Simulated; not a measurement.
# Sn4Ni4Y4, PBE: a self-consistent calculation at fixed positions

Program: an electronic-structure code (development build), plane waves with its own PAW datasets. The cell is strained, with displaced atoms. It was generated, and needn't be a real material.

## Input

Lengths are in Å, energies in eV and positions fractional. Keys for the starting density, mixing and convergence are left out.

```yaml
crystal:
  lattice:
    - [7.163886, 0.003751, -0.020643]
    - [0.002337, 4.488858, 0.062038]
    - [-0.022231, 0.107249, 7.539995]
  atoms:
    - { symbol: Sn, position: [0.303729, 0.224847, 0.385716] }
    - { symbol: Sn, position: [0.215508, 0.795383, 0.927407] }
    - { symbol: Sn, position: [0.806329, 0.225999, 0.075459] }
    - { symbol: Sn, position: [0.700582, 0.720328, 0.617938] }
    - { symbol: Ni, position: [0.224376, 0.243158, 0.073977] }
    - { symbol: Ni, position: [0.275737, 0.762157, 0.610686] }
    - { symbol: Ni, position: [0.711461, 0.258556, 0.407802] }
    - { symbol: Ni, position: [0.834441, 0.73947, 0.910202] }
    - { symbol: "Y", position: [0.989915, 0.253845, 0.714385] }
    - { symbol: "Y", position: [0.517032, 0.739146, 0.202717] }
    - { symbol: "Y", position: [0.467015, 0.249006, 0.768158] }
    - { symbol: "Y", position: [0.981004, 0.737981, 0.304144] }
kpoints:
  mp_grid: { grid: [3, 4, 3], shift: [0.5, 0.5, 0.0] }
magnetization:
  spin_polarized: false
scf:
  occupations: { method: fermi_dirac }
  lower_state_search: "off"
hamiltonian:
  pseudopotentials: { kind: paw }
  xc: pbe
basis:
  ecutwfc: 420
```

## Result

- Free energy: -62857.1470 eV per cell, -5238.0956 eV per atom (its zero depends on the PAW datasets)
- Energy extrapolated to zero smearing: -62857.0389 eV per cell
- Valence electrons: 172
- k-points at the start of the run: 18
- Spin: not polarised

Electrons near each atom are the smooth valence density's integral over a sphere (radii in Å: Sn 1.40, Ni 1.38, Y 1.40). The spheres may overlap, only waves up to 11 Å⁻¹ are summed, and the values aren't ionic charges.

| Atom | Electrons |
|---|---|
| Sn 1 | 12.48 |
| Sn 2 | 12.64 |
| Sn 3 | 12.52 |
| Sn 4 | 12.53 |
| Ni 5 | 17.83 |
| Ni 6 | 17.63 |
| Ni 7 | 17.58 |
| Ni 8 | 17.79 |
| Y 9 | 8.95 |
| Y 10 | 8.91 |
| Y 11 | 8.96 |
| Y 12 | 8.89 |

Long-wave Fourier components of the smooth valence density, as its integral over the cell times exp(-iG·r), in electrons:

| h k l | d, Å | Re | Im |
|---|---|---|---|
| 0 0 1 | 7.538 | 4.62 | 3.78 |
| 1 0 0 | 7.164 | 3.75 | -2.00 |
| 1 0 -1 | 5.208 | 15.3 | -7.43 |
| 1 0 1 | 5.178 | 20.4 | -0.94 |
| 0 1 0 | 4.487 | 3.10 | -0.49 |
| 0 1 1 | 3.904 | -24.8 | 0.23 |
| 0 1 -1 | 3.809 | 31.9 | 1.30 |
| 1 1 0 | 3.805 | -0.40 | -2.88 |
| 1 -1 0 | 3.801 | 1.42 | -13.2 |
| 0 0 2 | 3.769 | 14.8 | -0.66 |
| 2 0 0 | 3.582 | -54.6 | 12.2 |
| 1 -1 -1 | 3.431 | 16.8 | 2.69 |
| 1 1 1 | 3.425 | -15.3 | 2.66 |
| 1 1 -1 | 3.369 | -19.7 | -0.05 |

This state isn't known to be the ground state.
